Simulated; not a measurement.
# Cs4In2Ag2Cl12, a composed functional: a self-consistent calculation at fixed positions

Program: an electronic-structure code (development build), plane waves with its own PAW datasets. The cell is strained, with displaced atoms. It was generated, and needn't be a real material.

## Input

Lengths are in Å, energies in eV and positions fractional. Keys for the starting density, mixing and convergence are left out.

```yaml
crystal:
  lattice:
    - [-5.154756, 0.069303, 5.100091]
    - [5.243758, 0.102243, 5.189094]
    - [0.03294, 10.741766, 0.171545]
  atoms:
    - { symbol: Cs, position: [0.994559, 0.500511, 0.246503] }
    - { symbol: Cs, position: [0.508163, 0.983094, 0.772627] }
    - { symbol: Cs, position: [0.987431, 0.497521, 0.776283] }
    - { symbol: Cs, position: [0.474396, 0.99785, 0.275306] }
    - { symbol: In, position: [0.023726, 0.974848, 0.004149] }
    - { symbol: In, position: [0.47922, 0.493442, 0.509602] }
    - { symbol: Ag, position: [0.004575, 0.99444, 0.459854] }
    - { symbol: Ag, position: [0.469658, 0.548744, 0.006802] }
    - { symbol: Cl, position: [0.257139, 0.719633, 0.506589] }
    - { symbol: Cl, position: [0.764522, 0.241863, 0.013729] }
    - { symbol: Cl, position: [0.024446, 0.015402, 0.217277] }
    - { symbol: Cl, position: [0.435369, 0.477736, 0.726599] }
    - { symbol: Cl, position: [0.233527, 0.764886, 0.995376] }
    - { symbol: Cl, position: [0.735614, 0.26747, 0.513419] }
    - { symbol: Cl, position: [0.005846, 0.02294, 0.768227] }
    - { symbol: Cl, position: [0.523112, 0.532746, 0.251686] }
    - { symbol: Cl, position: [0.233905, 0.247384, 0.964419] }
    - { symbol: Cl, position: [0.743326, 0.722264, 0.49246] }
    - { symbol: Cl, position: [0.262648, 0.249914, 0.490085] }
    - { symbol: Cl, position: [0.740255, 0.745067, 0.005048] }
kpoints:
  mp_grid: { grid: [3, 3, 2], shift: [0.5, 0.5, 0.5] }
magnetization:
  spin_polarized: false
scf:
  occupations: { method: fermi_dirac, width: 0.124 }
  lower_state_search: "off"
hamiltonian:
  pseudopotentials: { kind: paw }
  xc: { exchange: { b88: 0.27, slater: 0.73 }, correlation: pbe }
basis:
  ecutwfc: 420
```

## Result

- Free energy: -60400.0158 eV per cell, -3020.0008 eV per atom (its zero depends on the PAW datasets)
- Energy extrapolated to zero smearing: -60400.0153 eV per cell
- Valence electrons: 184
- k-points at the start of the run: 9
- Spin: not polarised

Electrons near each atom are the smooth valence density's integral over a sphere (radii in Å: Cs 1.40, In 1.40, Ag 1.40, Cl 1.28). The spheres may overlap, only waves up to 11 Å⁻¹ are summed, and the values aren't ionic charges.

| Atom | Electrons |
|---|---|
| Cs 1 | 6.66 |
| Cs 2 | 6.66 |
| Cs 3 | 6.67 |
| Cs 4 | 6.67 |
| In 5 | 11.67 |
| In 6 | 11.62 |
| Ag 7 | 17.82 |
| Ag 8 | 17.99 |
| Cl 9 | 6.23 |
| Cl 10 | 6.12 |
| Cl 11 | 6.26 |
| Cl 12 | 6.22 |
| Cl 13 | 6.39 |
| Cl 14 | 6.16 |
| Cl 15 | 6.15 |
| Cl 16 | 6.15 |
| Cl 17 | 6.18 |
| Cl 18 | 6.16 |
| Cl 19 | 6.21 |
| Cl 20 | 6.20 |

Long-wave Fourier components of the smooth valence density, as its integral over the cell times exp(-iG·r), in electrons:

| h k l | d, Å | Re | Im |
|---|---|---|---|
| 0 0 1 | 10.737 | 2.89 | -3.94 |
| 0 1 0 | 7.375 | -1.49 | 6.56 |
| 1 0 0 | 7.250 | 0.67 | -9.56 |
| 0 1 1 | 6.158 | -2.39 | 2.51 |
| 1 0 1 | 6.062 | -1.84 | -6.02 |
| 0 1 -1 | 6.003 | -9.03 | 11.0 |
| 1 0 -1 | 5.957 | -6.90 | 1.49 |
| 0 0 2 | 5.369 | 50.8 | 8.85 |
| 1 -1 0 | 5.199 | 49.5 | 5.44 |
| 1 1 0 | 5.142 | 50.3 | -4.85 |
| 1 1 1 | 4.698 | -4.71 | -10.2 |
| 1 -1 -1 | 4.690 | 1.52 | 10.0 |
| 1 -1 1 | 4.668 | -5.50 | 1.67 |
| 1 1 -1 | 4.580 | 5.88 | -0.79 |

This state isn't known to be the ground state.
